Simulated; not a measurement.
# Te4Fe2Re2, a composed functional: a self-consistent calculation at fixed positions

Program: an electronic-structure code (development build), plane waves with its own PAW datasets. The cell is a known structure type with other elements put in, at an estimated volume. It was generated, and needn't be a real material.

## Input

Lengths are in Å, energies in eV and positions fractional. Keys for the starting density, mixing and convergence are left out.

```yaml
crystal:
  lattice:
    - [0.0, 5.99443, 0.0]
    - [5.99443, 0.0, 0.0]
    - [2.997215, 2.997215, -5.920202]
  atoms:
    - { symbol: Te, position: [0.375, 0.375, 0.75] }
    - { symbol: Te, position: [0.625, 0.125, 0.25] }
    - { symbol: Te, position: [0.875, 0.875, 0.75] }
    - { symbol: Te, position: [0.125, 0.625, 0.25] }
    - { symbol: Fe, position: [0.0, 0.0, 0.0] }
    - { symbol: Fe, position: [0.75, 0.25, 0.5] }
    - { symbol: Re, position: [0.5, 0.5, 0.0] }
    - { symbol: Re, position: [0.25, 0.75, 0.5] }
kpoints:
  mp_grid: { grid: [2, 2, 2], shift: [0, 0, 0] }
magnetization:
  spin_polarized: false
scf:
  occupations: { method: fermi_dirac }
hamiltonian:
  pseudopotentials: { kind: paw }
  xc: { exchange: pbe, correlation: pbe, exx: { coeff: 0.231 } }
basis:
  ecutwfc: 420
```

## Result

The hybrid ran on the mesh above. Its free energy and density were then corrected to a 4×4×3 mesh, by adding the change that a PBE run showed between the two meshes.

- Free energy: -58615.5264 eV per cell, -7326.9408 eV per atom (its zero depends on the PAW datasets)
- Valence electrons: 126
- k-points at the start of the run: 4
- Spin: not polarised

Electrons near each atom are the smooth valence density's integral over a sphere (radii in Å: Te 1.40, Fe 1.40, Re 1.40). The spheres may overlap, only waves up to 11 Å⁻¹ are summed, and the values aren't ionic charges.

| Atom | Electrons |
|---|---|
| Te 1 | 14.29 |
| Te 2 | 14.29 |
| Te 3 | 14.29 |
| Te 4 | 14.29 |
| Fe 5 | 15.53 |
| Fe 6 | 15.53 |
| Re 7 | 13.66 |
| Re 8 | 13.66 |

Long-wave Fourier components of the smooth valence density, as its integral over the cell times exp(-iG·r), in electrons:

| h k l | d, Å | Re | Im |
|---|---|---|---|
| 0 1 0 | 5.348 | 1.99 | -1.99 |
| 0 1 1 | 5.348 | 1.99 | 1.99 |
| 1 0 0 | 5.348 | 1.99 | 1.99 |
| 1 0 1 | 5.348 | 1.99 | -1.99 |
| 1 1 0 | 3.446 | 43.3 | 41.7 |
| 1 1 2 | 3.446 | 43.3 | -41.7 |
| 1 -1 1 | 3.446 | 43.3 | 41.7 |
| 1 -1 -1 | 3.446 | 43.3 | -41.7 |
| 0 1 2 | 3.296 | 3.00 | -3.00 |
| 0 1 -1 | 3.296 | 3.00 | 3.00 |
| 1 0 2 | 3.296 | 3.00 | 3.00 |
| 1 0 -1 | 3.296 | 3.00 | -3.00 |
| 0 2 1 | 2.997 | 1.95 | 0.00 |
| 2 0 1 | 2.997 | 1.95 | 0.00 |

This state isn't known to be the ground state.
